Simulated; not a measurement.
# TaF3, r2SCAN: a self-consistent calculation at fixed positions

Program: an electronic-structure code (development build), plane waves with its own PAW datasets. The cell matches entry 2311073 of the Crystallography Open Database, at 1.025 times its volume per atom.

## Input

Lengths are in Å, energies in eV and positions fractional. Keys for the starting density, mixing and convergence are left out.

```yaml
crystal:
  lattice:
    - [3.9332545, 0.0, 0.0]
    - [0.0, 3.9332545, 0.0]
    - [0.0, 0.0, 3.9332545]
  atoms:
    - { symbol: Ta, position: [0.0, 0.0, 0.0] }
    - { symbol: F, position: [0.5, 0.0, 0.0] }
    - { symbol: F, position: [0.0, 0.5, 0.0] }
    - { symbol: F, position: [0.0, 0.0, 0.5] }
kpoints:
  mp_grid: { grid: [5, 5, 5], shift: [0.5, 0.5, 0.5] }
magnetization:
  spin_polarized: false
scf:
  occupations: { method: fermi_dirac, width: 0.0573 }
  lower_state_search: "off"
hamiltonian:
  pseudopotentials: { kind: paw }
  xc: r2scan
basis:
  ecutwfc: 500
```

## Result

- Free energy: -12374.7643 eV per cell, -3093.6911 eV per atom (its zero depends on the PAW datasets)
- Energy extrapolated to zero smearing: -12374.7263 eV per cell
- Valence electrons: 34
- k-points at the start of the run: 10
- Spin: not polarised

Electrons near each atom are the smooth valence density's integral over a sphere (radii in Å: Ta 1.40, F 0.96). The spheres may overlap, only waves up to 11 Å⁻¹ are summed, and the values aren't ionic charges.

| Atom | Electrons |
|---|---|
| Ta 1 | 12.06 |
| F 2 | 6.85 |
| F 3 | 6.85 |
| F 4 | 6.85 |

Long-wave Fourier components of the smooth valence density, as its integral over the cell times exp(-iG·r), in electrons:

| h k l | d, Å | Re | Im |
|---|---|---|---|
| 0 0 1 | 3.933 | 14.5 | 0.00 |
| 0 1 0 | 3.933 | 14.5 | 0.00 |
| 1 0 0 | 3.933 | 14.5 | 0.00 |
| 0 1 1 | 2.781 | 0.80 | 0.00 |
| 0 1 -1 | 2.781 | 0.80 | 0.00 |
| 1 0 1 | 2.781 | 0.80 | 0.00 |
| 1 0 -1 | 2.781 | 0.80 | 0.00 |
| 1 1 0 | 2.781 | 0.80 | 0.00 |
| 1 -1 0 | 2.781 | 0.80 | 0.00 |
| 1 1 1 | 2.271 | -9.03 | 0.00 |
| 1 1 -1 | 2.271 | -9.03 | 0.00 |
| 1 -1 1 | 2.271 | -9.03 | 0.00 |
| 1 -1 -1 | 2.271 | -9.03 | 0.00 |
| 0 0 2 | 1.967 | 15.3 | 0.00 |

This state isn't known to be the ground state.
